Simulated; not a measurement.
# Ta2S4, PBE0: a self-consistent calculation at fixed positions

Program: an electronic-structure code (development build), plane waves with its own PAW datasets. The cell is a known structure type with other elements put in, then strained and with its atoms displaced. It was generated, and needn't be a real material.

## Input

Lengths are in Å, energies in eV and positions fractional. Keys for the starting density, mixing and convergence are left out.

```yaml
crystal:
  lattice:
    - [3.274592, -0.02368, 0.003059]
    - [-1.657804, 2.856076, 0.026209]
    - [0.011336, 0.118687, 12.030041]
  atoms:
    - { symbol: Ta, position: [0.0542, 0.017075, 0.243498] }
    - { symbol: Ta, position: [0.01026, 0.003786, 0.749405] }
    - { symbol: S, position: [0.363356, 0.679243, 0.121995] }
    - { symbol: S, position: [0.623649, 0.271885, 0.633102] }
    - { symbol: S, position: [0.340113, 0.6707, 0.379965] }
    - { symbol: S, position: [0.630014, 0.297965, 0.892005] }
kpoints:
  mp_grid: { grid: [4, 4, 1], shift: [0, 0, 0] }
magnetization:
  spin_polarized: false
scf:
  occupations: { method: fermi_dirac }
hamiltonian:
  pseudopotentials: { kind: paw }
  xc: pbe0
basis:
  ecutwfc: 420
```

## Result

The hybrid ran on the mesh above. Its free energy and density were then corrected to a 6×6×2 mesh, by adding the change that a PBE run showed between the two meshes.

- Free energy: -23477.5997 eV per cell, -3912.9333 eV per atom (its zero depends on the PAW datasets)
- Valence electrons: 50
- k-points at the start of the run: 10
- Spin: not polarised

Electrons near each atom are the smooth valence density's integral over a sphere (radii in Å: Ta 1.40, S 1.32). The spheres may overlap, only waves up to 11 Å⁻¹ are summed, and the values aren't ionic charges.

| Atom | Electrons |
|---|---|
| Ta 1 | 11.40 |
| Ta 2 | 11.45 |
| S 3 | 5.63 |
| S 4 | 5.73 |
| S 5 | 5.45 |
| S 6 | 5.39 |

Long-wave Fourier components of the smooth valence density, as its integral over the cell times exp(-iG·r), in electrons:

| h k l | d, Å | Re | Im |
|---|---|---|---|
| 0 0 1 | 12.028 | 1.03 | -0.04 |
| 0 0 2 | 6.014 | -20.2 | -0.96 |
| 0 0 3 | 4.009 | 0.28 | -0.19 |
| 0 0 4 | 3.007 | 2.72 | 2.95 |
| 1 -1 0 | 2.856 | 7.33 | -1.38 |
| 0 1 0 | 2.844 | 8.94 | -1.20 |
| 1 0 0 | 2.820 | 5.58 | -2.84 |
| 1 -1 -1 | 2.783 | -3.98 | -0.16 |
| 0 1 1 | 2.780 | 5.40 | 0.65 |
| 1 -1 1 | 2.773 | 4.75 | -0.48 |
| 0 1 -1 | 2.755 | -5.37 | -0.95 |
| 1 0 1 | 2.753 | -6.35 | 0.32 |
| 1 0 -1 | 2.739 | 6.13 | 0.26 |
| 0 1 2 | 2.591 | -10.9 | -0.20 |

This state isn't known to be the ground state.
